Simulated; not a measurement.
# NiAgO2, B3LYP: a self-consistent calculation at fixed positions

Program: an electronic-structure code (development build), plane waves with its own PAW datasets. The cell matches entry 1509486 of the Crystallography Open Database, at 0.989 times its volume per atom.

## Input

Lengths are in Å, energies in eV and positions fractional. Keys for the starting density, mixing and convergence are left out.

```yaml
crystal:
  lattice:
    - [1.46411766, 0.84531249, 6.10090205]
    - [-1.46411766, 0.84531249, 6.10090205]
    - [0.0, -1.69061501, 6.10090205]
  atoms:
    - { symbol: Ni, position: [0.5, 0.5, 0.5], spin: 2.0 }
    - { symbol: Ag, position: [0.0, 0.0, 0.0] }
    - { symbol: O, position: [0.1155, 0.1155, 0.1155] }
    - { symbol: O, position: [0.8845, 0.8845, 0.8845] }
kpoints:
  mp_grid: { grid: [7, 7, 7], shift: [0, 0, 0] }
magnetization:
  spin_polarized: true
scf:
  occupations: { method: fermi_dirac }
hamiltonian:
  pseudopotentials: { kind: paw }
  xc: b3lyp
basis:
  ecutwfc: 420
```

## Result

- Free energy: -14586.0021 eV per cell, -3646.5005 eV per atom (its zero depends on the PAW datasets)
- Energy extrapolated to zero smearing: -14585.9968 eV per cell
- Valence electrons: 49
- k-points at the start of the run: 44
- Spin: collinear
- Total spin moment of the cell: about 1.0 μB

Electrons near each atom are the smooth valence density's integral over a sphere (radii in Å: Ni 1.38, Ag 1.40, O 0.95). The spheres may overlap, only waves up to 11 Å⁻¹ are summed, and the values aren't ionic charges. The spin moments are the program's own, from other spheres that don't overlap.

| Atom | Electrons | Spin moment, μB |
|---|---|---|
| Ni 1 | 18.51 | 1.04 |
| Ag 2 | 18.11 | 0.00 |
| O 3 | 5.71 | -0.05 |
| O 4 | 5.71 | -0.05 |

Long-wave Fourier components of the smooth valence density, as its integral over the cell times exp(-iG·r), in electrons:

| h k l | d, Å | Re | Im |
|---|---|---|---|
| 1 1 1 | 6.101 | -5.94 | 0.00 |
| 2 2 2 | 3.050 | 23.2 | 0.00 |
| 0 0 1 | 2.512 | 4.47 | 0.00 |
| 0 1 0 | 2.512 | 4.47 | 0.00 |
| 1 0 0 | 2.512 | 4.47 | 0.00 |
| 1 1 0 | 2.444 | 23.6 | 0.00 |
| 0 1 1 | 2.444 | 23.6 | 0.00 |
| 1 0 1 | 2.444 | 23.6 | 0.00 |
| 1 1 2 | 2.218 | 14.2 | 0.00 |
| 1 2 1 | 2.218 | 14.2 | 0.00 |
| 2 1 1 | 2.218 | 14.2 | 0.00 |
| 1 2 2 | 2.085 | -7.53 | 0.00 |
| 2 1 2 | 2.085 | -7.53 | 0.00 |
| 2 2 1 | 2.085 | -7.53 | 0.00 |

This state isn't known to be the ground state.
